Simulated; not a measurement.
# Pt2SiF6, a composed functional: a self-consistent calculation at fixed positions

Program: an electronic-structure code (development build), plane waves with its own PAW datasets. The cell is a known structure type with other elements put in, at an estimated volume. It was generated, and needn't be a real material.

## Input

Lengths are in Å, energies in eV and positions fractional. Keys for the starting density, mixing and convergence are left out.

```yaml
crystal:
  lattice:
    - [3.047939, 5.279184, 0.0]
    - [-3.047939, 5.279184, 0.0]
    - [0.0, 0.0, 5.054604]
  atoms:
    - { symbol: Pt, position: [0.33333, 0.33334, 0.33] }
    - { symbol: Pt, position: [0.66667, 0.66666, 0.67] }
    - { symbol: Si, position: [0.0, 0.0, 0.0] }
    - { symbol: F, position: [0.139, 0.722, 0.799] }
    - { symbol: F, position: [0.139, 0.139, 0.799] }
    - { symbol: F, position: [0.722, 0.139, 0.799] }
    - { symbol: F, position: [0.861, 0.278, 0.201] }
    - { symbol: F, position: [0.278, 0.861, 0.201] }
    - { symbol: F, position: [0.861, 0.861, 0.201] }
kpoints:
  mp_grid: { grid: [2, 2, 2], shift: [0, 0, 0] }
magnetization:
  spin_polarized: false
scf:
  occupations: { method: fermi_dirac }
hamiltonian:
  pseudopotentials: { kind: paw }
  xc:
    exchange: pbe
    correlation: pbe
    exx: { coeff: 0.346, omega: 0.152 }
basis:
  ecutwfc: 420
```

## Result

The hybrid ran on the mesh above. Its free energy and density were then corrected to a 4×4×4 mesh, by adding the change that a PBE run showed between the two meshes.

- Free energy: -30529.4746 eV per cell, -3392.1638 eV per atom (its zero depends on the PAW datasets)
- Valence electrons: 82
- k-points at the start of the run: 4
- Spin: not polarised

Electrons near each atom are the smooth valence density's integral over a sphere (radii in Å: Pt 1.40, Si 1.40, F 0.96). The spheres may overlap, only waves up to 11 Å⁻¹ are summed, and the values aren't ionic charges.

| Atom | Electrons |
|---|---|
| Pt 1 | 16.24 |
| Pt 2 | 16.24 |
| Si 3 | 5.88 |
| F 4 | 6.76 |
| F 5 | 6.76 |
| F 6 | 6.76 |
| F 7 | 6.76 |
| F 8 | 6.76 |
| F 9 | 6.76 |

Long-wave Fourier components of the smooth valence density, as its integral over the cell times exp(-iG·r), in electrons:

| h k l | d, Å | Re | Im |
|---|---|---|---|
| 1 1 0 | 5.279 | 2.00 | 0.00 |
| 0 1 0 | 5.279 | 2.00 | 0.00 |
| 1 0 0 | 5.279 | 2.00 | 0.00 |
| 0 0 1 | 5.055 | -0.13 | 0.00 |
| 1 1 1 | 3.651 | 24.0 | 0.00 |
| 1 1 -1 | 3.651 | -1.42 | 0.00 |
| 0 1 1 | 3.651 | -1.42 | 0.00 |
| 0 1 -1 | 3.651 | 24.0 | 0.00 |
| 1 0 1 | 3.651 | -1.42 | 0.00 |
| 1 0 -1 | 3.651 | 24.0 | 0.00 |
| 1 2 0 | 3.048 | 14.7 | 0.00 |
| 1 -1 0 | 3.048 | 14.7 | 0.00 |
| 2 1 0 | 3.048 | 14.7 | 0.00 |
| 2 2 0 | 2.640 | -22.3 | 0.00 |

This state isn't known to be the ground state.
